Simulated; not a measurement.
# Gd4O8, r2SCAN: a self-consistent calculation at fixed positions

Program: an electronic-structure code (development build), plane waves with its own PAW datasets. The system is an isolated atom, molecule or cluster in a periodic box.

## Input

Lengths are in Å, energies in eV and positions fractional. Keys for the starting density, mixing and convergence are left out.

```yaml
crystal:
  lattice:
    - [12.058641, 0.0, 0.0]
    - [0.0, 15.147742, 0.0]
    - [0.0, 0.0, 13.318059]
  atoms:
    - { symbol: Gd, position: [0.501500434, 0.498788443, 0.464584914] }
    - { symbol: O, position: [0.681407969, 0.513390022, 0.392187209] }
    - { symbol: O, position: [0.375107479, 0.59876314, 0.381070912] }
    - { symbol: O, position: [0.318592031, 0.486225677, 0.536406861] }
    - { symbol: O, position: [0.433918108, 0.35020718, 0.444708115] }
    - { symbol: O, position: [0.511686635, 0.534378405, 0.638411481] }
    - { symbol: O, position: [0.488976772, 0.464798665, 0.288464472] }
    - { symbol: Gd, position: [0.440515326, 0.746378906, 0.40202055] }
    - { symbol: O, position: [0.568275826, 0.64792749, 0.483683692] }
    - { symbol: Gd, position: [0.559438551, 0.253621094, 0.525658278] }
    - { symbol: Gd, position: [0.330025372, 0.521327919, 0.711535528] }
    - { symbol: O, position: [0.626340222, 0.39935438, 0.547163836] }
kpoints:
  mp_grid: { grid: [1, 1, 1], shift: [0.0, 0.0, 0.0] }
magnetization:
  spin_polarized: false
scf:
  occupations: { method: gaussian, width: 0.1554 }
hamiltonian:
  pseudopotentials: { kind: paw }
  xc: r2scan
basis:
  ecutwfc: 500
```

## Result

- Free energy: -41883.3229 eV per cell, -3490.2769 eV per atom (its zero depends on the PAW datasets)
- Energy extrapolated to zero smearing: -41883.1312 eV per cell
- Valence electrons: 120
- k-points at the start of the run: 1
- Spin: not polarised

Electrons near each atom are the smooth valence density's integral over a sphere (radii in Å: Gd 1.40, O 0.95). The spheres may overlap, only waves up to 11 Å⁻¹ are summed, and the values aren't ionic charges.

| Atom | Electrons |
|---|---|
| Gd 1 | 15.64 |
| O 2 | 5.24 |
| O 3 | 5.41 |
| O 4 | 5.41 |
| O 5 | 5.42 |
| O 6 | 5.42 |
| O 7 | 5.24 |
| Gd 8 | 15.80 |
| O 9 | 5.41 |
| Gd 10 | 15.82 |
| Gd 11 | 15.80 |
| O 12 | 5.42 |

Long-wave Fourier components of the smooth valence density, as its integral over the cell times exp(-iG·r), in electrons:

| h k l | d, Å | Re | Im |
|---|---|---|---|
| 0 1 0 | 15.148 | -77.1 | 1.96 |
| 0 0 1 | 13.318 | -89.9 | -3.44 |
| 1 0 0 | 12.059 | -93.3 | -14.2 |
| 0 1 1 | 10.002 | 62.7 | -2.10 |
| 0 1 -1 | 10.002 | 42.2 | 7.25 |
| 1 1 0 | 9.434 | 69.0 | 13.0 |
| 1 -1 0 | 9.434 | 42.1 | 14.6 |
| 1 0 1 | 8.939 | 80.9 | 10.6 |
| 1 0 -1 | 8.939 | 64.4 | -6.44 |
| 1 1 1 | 7.698 | -71.9 | -7.14 |
| 1 1 -1 | 7.698 | -27.6 | -3.85 |
| 1 -1 1 | 7.698 | -33.7 | -1.66 |
| 1 -1 -1 | 7.698 | -25.1 | -0.30 |
| 0 2 0 | 7.574 | 22.5 | -3.85 |

This state isn't known to be the ground state.
